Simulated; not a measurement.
# Br12Rh4, a composed functional: a self-consistent calculation at fixed positions

Program: an electronic-structure code (development build), plane waves with its own PAW datasets. The cell is a known structure type with other elements put in, at an estimated volume. It was generated, and needn't be a real material.

## Input

Lengths are in Å, energies in eV and positions fractional. Keys for the starting density, mixing and convergence are left out.

```yaml
crystal:
  lattice:
    - [11.036371, 0.0, 0.0]
    - [0.0, 5.879205, 0.0]
    - [0.0, 0.0, 6.371869]
  atoms:
    - { symbol: Br, position: [0.599, 0.25, 0.595] }
    - { symbol: Br, position: [0.901, 0.25, 0.595] }
    - { symbol: Br, position: [0.099, 0.75, 0.405] }
    - { symbol: Br, position: [0.401, 0.75, 0.405] }
    - { symbol: Rh, position: [0.25, 0.01634, 0.2555] }
    - { symbol: Rh, position: [0.25, 0.48366, 0.2555] }
    - { symbol: Rh, position: [0.75, 0.98366, 0.7445] }
    - { symbol: Rh, position: [0.75, 0.51634, 0.7445] }
    - { symbol: Br, position: [0.4079, 0.25, 0.0988] }
    - { symbol: Br, position: [0.0921, 0.25, 0.0988] }
    - { symbol: Br, position: [0.9079, 0.75, 0.9012] }
    - { symbol: Br, position: [0.5921, 0.75, 0.9012] }
    - { symbol: Br, position: [0.25, 0.25, 0.5688] }
    - { symbol: Br, position: [0.75, 0.75, 0.4312] }
    - { symbol: Br, position: [0.25, 0.75, 0.9536] }
    - { symbol: Br, position: [0.75, 0.25, 0.0464] }
kpoints:
  mp_grid: { grid: [2, 3, 3], shift: [0.5, 0.5, 0.5] }
magnetization:
  spin_polarized: false
scf:
  occupations: { method: fermi_dirac, width: 0.0263 }
  lower_state_search: "off"
hamiltonian:
  pseudopotentials: { kind: paw }
  xc: { exchange: { rpw86: 0.6, slater: 0.4 }, correlation: pbe }
basis:
  ecutwfc: 420
```

## Result

- Free energy: -58470.5987 eV per cell, -3654.4124 eV per atom (its zero depends on the PAW datasets)
- Energy extrapolated to zero smearing: -58470.5987 eV per cell
- Valence electrons: 152
- k-points at the start of the run: 4
- Spin: not polarised

Electrons near each atom are the smooth valence density's integral over a sphere (radii in Å: Br 1.40, Rh 1.40). The spheres may overlap, only waves up to 11 Å⁻¹ are summed, and the values aren't ionic charges.

| Atom | Electrons |
|---|---|
| Br 1 | 6.08 |
| Br 2 | 6.08 |
| Br 3 | 6.08 |
| Br 4 | 6.08 |
| Rh 5 | 16.48 |
| Rh 6 | 16.48 |
| Rh 7 | 16.48 |
| Rh 8 | 16.48 |
| Br 9 | 6.13 |
| Br 10 | 6.13 |
| Br 11 | 6.13 |
| Br 12 | 6.13 |
| Br 13 | 6.14 |
| Br 14 | 6.14 |
| Br 15 | 6.08 |
| Br 16 | 6.08 |

Long-wave Fourier components of the smooth valence density, as the integral over the cell of the density times exp(-iG·r), in electrons:

| h k l | d, Å | Re | Im |
|---|---|---|---|
| 0 0 1 | 6.372 | -1.83 | 0.00 |
| 1 0 1 | 5.518 | -64.3 | 0.00 |
| 1 0 -1 | 5.518 | 64.3 | 0.00 |
| 2 0 0 | 5.518 | -64.1 | 0.00 |
| 1 1 0 | 5.189 | -5.12 | 0.00 |
| 1 -1 0 | 5.189 | 5.12 | 0.00 |
| 0 1 1 | 4.321 | -4.64 | 0.00 |
| 0 1 -1 | 4.321 | 4.64 | 0.00 |
| 2 0 1 | 4.171 | 2.46 | 0.00 |
| 2 0 -1 | 4.171 | 2.46 | 0.00 |
| 1 1 1 | 4.024 | 0.28 | 0.00 |
| 1 1 -1 | 4.024 | 0.28 | 0.00 |
| 1 -1 1 | 4.024 | -0.28 | 0.00 |
| 1 -1 -1 | 4.024 | -0.28 | 0.00 |

This state isn't known to be the ground state.
